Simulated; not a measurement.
# Sc3SnSi, r2SCAN: a self-consistent calculation at fixed positions

Program: an electronic-structure code (development build), plane waves with its own PAW datasets. The cell is a known structure type with other elements put in, at an estimated volume, with no exact symmetry. It was generated, and needn't be a real material.

## Input

Lengths are in Å, energies in eV and positions fractional. Keys for the starting density, mixing and convergence are left out.

```yaml
crystal:
  lattice:
    - [4.71160701, -0.00389404, 0.00832537]
    - [-0.00389404, 4.61044658, -0.04460861]
    - [0.00832537, -0.04460861, 4.82713599]
  atoms:
    - { symbol: Sc, position: [0.015221, 0.496718, 0.501873] }
    - { symbol: Sc, position: [0.495291, 0.0009, 0.51808] }
    - { symbol: Sc, position: [0.504151, 0.502714, 0.012248] }
    - { symbol: Sn, position: [0.98424, 0.992919, 0.00488] }
    - { symbol: Si, position: [0.497954, 0.497431, 0.50384] }
kpoints:
  mp_grid: { grid: [4, 4, 4], shift: [0.5, 0.0, 0.5] }
magnetization:
  spin_polarized: false
scf:
  occupations: { method: methfessel_paxton, width: 0.0613 }
  lower_state_search: "off"
hamiltonian:
  pseudopotentials: { kind: paw }
  xc: r2scan
basis:
  ecutwfc: 500
```

## Result

- Free energy: -13100.9557 eV per cell, -2620.1911 eV per atom (its zero depends on the PAW datasets)
- Energy extrapolated to zero smearing: -13100.9551 eV per cell
- Valence electrons: 51
- k-points at the start of the run: 32
- Spin: not polarised

Electrons near each atom are the smooth valence density's integral over a sphere (radii in Å: Sc 1.40, Sn 1.40, Si 1.40). The spheres may overlap, only waves up to 11 Å⁻¹ are summed, and the values aren't ionic charges.

| Atom | Electrons |
|---|---|
| Sc 1 | 9.77 |
| Sc 2 | 9.83 |
| Sc 3 | 9.69 |
| Sn 4 | 12.26 |
| Si 5 | 4.34 |

Long-wave Fourier components of the smooth valence density, as its integral over the cell times exp(-iG·r), in electrons:

| h k l | d, Å | Re | Im |
|---|---|---|---|
| 0 0 1 | 4.827 | -0.12 | 0.14 |
| 1 0 0 | 4.712 | -0.21 | 0.20 |
| 0 1 0 | 4.610 | -0.12 | 0.36 |
| 1 0 1 | 3.377 | 3.86 | 1.49 |
| 1 0 -1 | 3.366 | 3.69 | 2.46 |
| 0 1 -1 | 3.365 | 3.79 | -0.19 |
| 0 1 1 | 3.303 | 3.75 | 1.63 |
| 1 -1 0 | 3.298 | 3.67 | 0.98 |
| 1 1 0 | 3.292 | 3.54 | 1.38 |
| 1 -1 1 | 2.743 | 24.0 | -1.52 |
| 1 1 -1 | 2.734 | 23.8 | 1.86 |
| 1 1 1 | 2.706 | 23.7 | -0.90 |
| 1 -1 -1 | 2.703 | 23.6 | 1.25 |
| 0 0 2 | 2.413 | 22.1 | -2.46 |

This state isn't known to be the ground state.
